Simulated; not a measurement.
# Ba2CoO6W, r2SCAN +U: a self-consistent calculation at fixed positions

Program: an electronic-structure code (development build), plane waves with its own PAW datasets. The cell matches entry 4031514 of the Crystallography Open Database, at 0.972 times its volume per atom.

## Input

Lengths are in Å, energies in eV and positions fractional. Keys for the starting density, mixing and convergence are left out.

```yaml
crystal:
  lattice:
    - [0.0, 4.01557589, 4.01557589]
    - [4.01557589, 0.0, 4.01557589]
    - [4.01557589, 4.01557589, 0.0]
  atoms:
    - { symbol: Ba, position: [0.25, 0.25, 0.25] }
    - { symbol: Ba, position: [0.75, 0.75, 0.75] }
    - { symbol: Co, position: [0.0, 0.0, 0.0], spin: 3.0 }
    - { symbol: O, position: [0.7375, 0.2625, 0.2625] }
    - { symbol: O, position: [0.2625, 0.7375, 0.2625] }
    - { symbol: O, position: [0.2625, 0.7375, 0.7375] }
    - { symbol: O, position: [0.7375, 0.2625, 0.7375] }
    - { symbol: O, position: [0.2625, 0.2625, 0.7375] }
    - { symbol: O, position: [0.7375, 0.7375, 0.2625] }
    - { symbol: W, position: [0.5, 0.5, 0.5], spin: 1.0 }
kpoints:
  mp_grid: { grid: [4, 4, 4], shift: [0.0, 0.0, 0.0] }
magnetization:
  spin_polarized: true
scf:
  occupations: { method: fermi_dirac, width: 0.0775 }
hamiltonian:
  pseudopotentials: { kind: paw }
  xc: r2scan
  hubbard:
    projectors: all-electron-ortho-atomic
    sites:
      - { species: Co, l: d, u_eff: 5.9 }
      - { species: W, l: d, u_eff: 2.41 }
basis:
  ecutwfc: 500
```

## Result

- Free energy: -30876.0924 eV per cell, -3087.6092 eV per atom (its zero depends on the PAW datasets)
- Energy extrapolated to zero smearing: -30876.0924 eV per cell
- Valence electrons: 87
- k-points at the start of the run: 36 (the crystal's symmetry wasn't imposed)
- Spin: collinear
- Total spin moment of the cell: about 3.0 μB

Electrons near each atom are the smooth valence density's integral over a sphere (radii in Å: Ba 1.40, Co 1.39, O 0.95, W 1.40). The spheres may overlap, only waves up to 11 Å⁻¹ are summed, and the values aren't ionic charges. The spin moments are the program's own, from other spheres that don't overlap.

| Atom | Electrons | Spin moment, μB |
|---|---|---|
| Ba 1 | 7.40 | 0.00 |
| Ba 2 | 7.40 | 0.00 |
| Co 3 | 16.34 | 2.69 |
| O 4 | 5.82 | 0.02 |
| O 5 | 5.82 | 0.02 |
| O 6 | 5.82 | 0.02 |
| O 7 | 5.82 | 0.02 |
| O 8 | 5.82 | 0.02 |
| O 9 | 5.82 | 0.02 |
| W 10 | 13.61 | 0.01 |

Long-wave Fourier components of the smooth valence density, as its integral over the cell times exp(-iG·r), in electrons:

| h k l | d, Å | Re | Im |
|---|---|---|---|
| 0 0 1 | 4.637 | 1.91 | 0.00 |
| 0 1 0 | 4.637 | 1.91 | 0.00 |
| 1 0 0 | 4.637 | 1.91 | 0.00 |
| 1 1 1 | 4.637 | 1.93 | 0.00 |
| 0 1 1 | 4.016 | 23.1 | 0.00 |
| 1 0 1 | 4.016 | 23.1 | 0.00 |
| 1 1 0 | 4.016 | 23.1 | 0.00 |
| 0 1 -1 | 2.839 | 16.3 | 0.00 |
| 1 0 -1 | 2.839 | 16.3 | 0.00 |
| 1 1 2 | 2.839 | 16.3 | 0.00 |
| 1 2 1 | 2.839 | 16.3 | 0.00 |
| 1 -1 0 | 2.839 | 16.3 | 0.00 |
| 2 1 1 | 2.839 | 16.3 | 0.00 |
| 0 1 2 | 2.421 | 6.23 | 0.00 |

This state isn't known to be the ground state.
